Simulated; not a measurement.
# P2Ni3K3, PBE: a self-consistent calculation at fixed positions

Program: an electronic-structure code (development build), plane waves with its own PAW datasets. The cell is a known structure type with other elements put in, then strained and with its atoms displaced. It was generated, and needn't be a real material.

## Input

Lengths are in Å, energies in eV and positions fractional. Keys for the starting density, mixing and convergence are left out.

```yaml
crystal:
  lattice:
    - [2.847651, 4.912227, 0.001569]
    - [-2.854866, 4.916393, 0.002559]
    - [0.001255, -3.273439, 6.677376]
  atoms:
    - { symbol: P, position: [0.748329, 0.729394, 0.218636] }
    - { symbol: P, position: [0.248544, 0.245377, 0.760213] }
    - { symbol: Ni, position: [0.50731, 0.495772, 0.999988] }
    - { symbol: Ni, position: [0.989649, 0.50556, 0.005011] }
    - { symbol: Ni, position: [0.508324, 0.989406, 0.99665] }
    - { symbol: K, position: [0.508421, 0.492854, 0.488277] }
    - { symbol: K, position: [0.065352, 0.09992, 0.276298] }
    - { symbol: K, position: [0.914713, 0.9156, 0.735229] }
kpoints:
  mp_grid: { grid: [4, 4, 3], shift: [0.5, 0.0, 0.5] }
magnetization:
  spin_polarized: false
scf:
  occupations: { method: fermi_dirac }
  lower_state_search: "off"
hamiltonian:
  pseudopotentials: { kind: paw }
  xc: pbe
basis:
  ecutwfc: 420
```

## Result

- Free energy: -23645.5733 eV per cell, -2955.6967 eV per atom (its zero depends on the PAW datasets)
- Energy extrapolated to zero smearing: -23645.4599 eV per cell
- Valence electrons: 91
- k-points at the start of the run: 24
- Spin: not polarised

Electrons near each atom are the smooth valence density's integral over a sphere (radii in Å: P 1.39, Ni 1.38, K 1.40). The spheres may overlap, only waves up to 11 Å⁻¹ are summed, and the values aren't ionic charges.

| Atom | Electrons |
|---|---|
| P 1 | 4.92 |
| P 2 | 4.53 |
| Ni 3 | 17.53 |
| Ni 4 | 17.62 |
| Ni 5 | 17.53 |
| K 6 | 7.82 |
| K 7 | 7.88 |
| K 8 | 7.86 |

Long-wave Fourier components of the smooth valence density, as its integral over the cell times exp(-iG·r), in electrons:

| h k l | d, Å | Re | Im |
|---|---|---|---|
| 0 0 1 | 6.679 | 42.2 | -0.57 |
| 0 1 0 | 4.793 | -11.7 | 0.30 |
| 1 0 0 | 4.787 | -10.6 | 3.74 |
| 1 1 -1 | 4.772 | -12.4 | -0.09 |
| 0 1 -1 | 4.426 | -9.85 | 0.01 |
| 1 0 -1 | 4.423 | -11.2 | 3.37 |
| 1 1 0 | 4.413 | -9.01 | -1.55 |
| 0 1 1 | 3.517 | -11.6 | 3.89 |
| 1 0 1 | 3.514 | -10.5 | 1.97 |
| 1 1 -2 | 3.506 | -12.1 | -3.04 |
| 0 0 2 | 3.339 | 33.0 | 0.65 |
| 0 1 -2 | 3.110 | -29.5 | -0.09 |
| 1 0 -2 | 3.109 | -29.9 | 3.51 |
| 1 1 1 | 3.107 | -29.1 | -0.96 |

This state isn't known to be the ground state.
